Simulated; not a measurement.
# Ni3In3Mg3, PBE: a self-consistent calculation at fixed positions

Program: an electronic-structure code (development build), plane waves with its own PAW datasets. The cell is a known structure type with other elements put in, then strained and with its atoms displaced. It was generated, and needn't be a real material.

## Input

Lengths are in Å, energies in eV and positions fractional. Keys for the starting density, mixing and convergence are left out.

```yaml
crystal:
  lattice:
    - [3.493127, 5.91422, 0.024011]
    - [-3.37517, 5.846117, -0.002271]
    - [0.016236, 0.007754, 4.236145]
  atoms:
    - { symbol: Ni, position: [0.560917, 0.43164, 0.001671] }
    - { symbol: Ni, position: [0.421869, 0.002224, 0.009556] }
    - { symbol: Ni, position: [0.004273, 0.568983, 0.998703] }
    - { symbol: In, position: [0.992443, 0.004044, 0.000952] }
    - { symbol: Mg, position: [0.239534, 0.755195, 0.509435] }
    - { symbol: Mg, position: [0.763058, 0.00607, 0.507947] }
    - { symbol: Mg, position: [0.004833, 0.236826, 0.508919] }
    - { symbol: In, position: [0.331476, 0.333431, 0.498929] }
    - { symbol: In, position: [0.671761, 0.65924, 0.497951] }
kpoints:
  mp_grid: { grid: [3, 3, 4], shift: [0.5, 0.0, 0.0] }
magnetization:
  spin_polarized: false
scf:
  occupations: { method: fermi_dirac }
  lower_state_search: "off"
hamiltonian:
  pseudopotentials: { kind: paw }
  xc: pbe
basis:
  ecutwfc: 420
```

## Result

- Free energy: -40080.7666 eV per cell, -4453.4185 eV per atom (its zero depends on the PAW datasets)
- Energy extrapolated to zero smearing: -40080.6783 eV per cell
- Valence electrons: 123
- k-points at the start of the run: 19
- Spin: not polarised

Electrons near each atom are the smooth valence density's integral over a sphere (radii in Å: Ni 1.38, In 1.40, Mg 1.40). The spheres may overlap, only waves up to 11 Å⁻¹ are summed, and the values aren't ionic charges.

| Atom | Electrons |
|---|---|
| Ni 1 | 17.15 |
| Ni 2 | 17.13 |
| Ni 3 | 17.15 |
| In 4 | 11.72 |
| Mg 5 | 9.13 |
| Mg 6 | 9.16 |
| Mg 7 | 9.19 |
| In 8 | 11.56 |
| In 9 | 11.52 |

Long-wave Fourier components of the smooth valence density, as its integral over the cell times exp(-iG·r), in electrons:

| h k l | d, Å | Re | Im |
|---|---|---|---|
| 1 0 0 | 5.982 | -2.86 | -1.73 |
| 1 1 0 | 5.879 | -2.61 | 0.88 |
| 0 1 0 | 5.879 | -4.12 | -1.03 |
| 0 0 1 | 4.236 | 12.6 | 0.13 |
| 1 0 1 | 3.471 | -3.96 | 0.31 |
| 0 1 -1 | 3.445 | -2.89 | 0.49 |
| 1 0 -1 | 3.443 | -3.55 | -2.79 |
| 1 1 1 | 3.443 | -3.74 | 1.63 |
| 2 1 0 | 3.434 | 0.61 | 10.7 |
| 1 -1 0 | 3.434 | 2.99 | -8.96 |
| 1 1 -1 | 3.431 | -2.84 | -0.50 |
| 0 1 1 | 3.429 | -3.11 | -0.27 |
| 1 2 0 | 3.375 | 2.16 | -9.84 |
| 2 0 0 | 2.991 | 23.4 | 1.85 |

This state isn't known to be the ground state.
